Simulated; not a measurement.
# Zr4P8, r2SCAN: a self-consistent calculation at fixed positions

Program: an electronic-structure code (development build), plane waves with its own PAW datasets. The cell is a slab in vacuum. It was generated, and needn't be a real material.

## Input

Lengths are in Å, energies in eV and positions fractional. Keys for the starting density, mixing and convergence are left out.

```yaml
crystal:
  lattice:
    - [3.470883, 0.0, 0.0]
    - [0.127027, -6.499818, 0.0]
    - [0.0, 0.0, 23.94165071]
  atoms:
    - { symbol: Zr, position: [0.248785, 0.294668, 0.47238139] }
    - { symbol: Zr, position: [0.803264, 0.245366, 0.64497018] }
    - { symbol: Zr, position: [0.239403, 0.821776, 0.52657509] }
    - { symbol: Zr, position: [0.783381, 0.696003, 0.35502982] }
    - { symbol: P, position: [0.301567, 0.00164, 0.63733066] }
    - { symbol: P, position: [0.792256, 0.597188, 0.46429265] }
    - { symbol: P, position: [0.235021, 0.402858, 0.3689619] }
    - { symbol: P, position: [0.761796, 0.115603, 0.53591941] }
    - { symbol: P, position: [0.264372, 0.905189, 0.42748248] }
    - { symbol: P, position: [0.781071, 0.647019, 0.60481039] }
    - { symbol: P, position: [0.262913, 0.422862, 0.57660444] }
    - { symbol: P, position: [0.77842, 0.111487, 0.39333832] }
kpoints:
  mp_grid: { grid: [5, 3, 1], shift: [0.0, 0.0, 0.0] }
magnetization:
  spin_polarized: false
scf:
  occupations: { method: fermi_dirac }
  lower_state_search: "off"
hamiltonian:
  pseudopotentials: { kind: paw }
  xc: r2scan
efield:
  axis: 3
  dipole_correction: true
  amplitude: 0.093
basis:
  ecutwfc: 500
```

## Result

- Free energy: -22859.0024 eV per cell, -1904.9169 eV per atom (its zero depends on the PAW datasets)
- Energy extrapolated to zero smearing: -22858.9593 eV per cell
- Valence electrons: 88
- k-points at the start of the run: 8
- Spin: not polarised

Electrons near each atom are the smooth valence density's integral over a sphere (radii in Å: Zr 1.40, P 1.39). The spheres may overlap, only waves up to 11 Å⁻¹ are summed, and the values aren't ionic charges.

| Atom | Electrons |
|---|---|
| Zr 1 | 10.33 |
| Zr 2 | 10.36 |
| Zr 3 | 10.28 |
| Zr 4 | 10.06 |
| P 5 | 4.77 |
| P 6 | 4.77 |
| P 7 | 4.67 |
| P 8 | 4.87 |
| P 9 | 4.93 |
| P 10 | 4.59 |
| P 11 | 4.85 |
| P 12 | 4.68 |

Long-wave Fourier components of the smooth valence density, as its integral over the cell times exp(-iG·r), in electrons:

| h k l | d, Å | Re | Im |
|---|---|---|---|
| 0 0 1 | 23.942 | -70.6 | 0.11 |
| 0 0 2 | 11.971 | 31.1 | 0.06 |
| 0 0 3 | 7.981 | 3.37 | -0.48 |
| 0 1 0 | 6.500 | -0.50 | -2.99 |
| 0 1 1 | 6.273 | 9.38 | 6.72 |
| 0 1 -1 | 6.273 | -9.65 | -2.62 |
| 0 0 4 | 5.985 | -14.0 | 0.80 |
| 0 1 2 | 5.712 | -8.11 | -5.07 |
| 0 1 -2 | 5.712 | 11.2 | 5.07 |
| 0 1 3 | 5.040 | -3.09 | -0.22 |
| 0 1 -3 | 5.040 | -2.26 | -2.87 |
| 0 0 5 | 4.788 | 2.87 | -0.71 |
| 0 1 4 | 4.403 | 15.4 | 3.84 |
| 0 1 -4 | 4.403 | -10.2 | -0.81 |

This state isn't known to be the ground state.
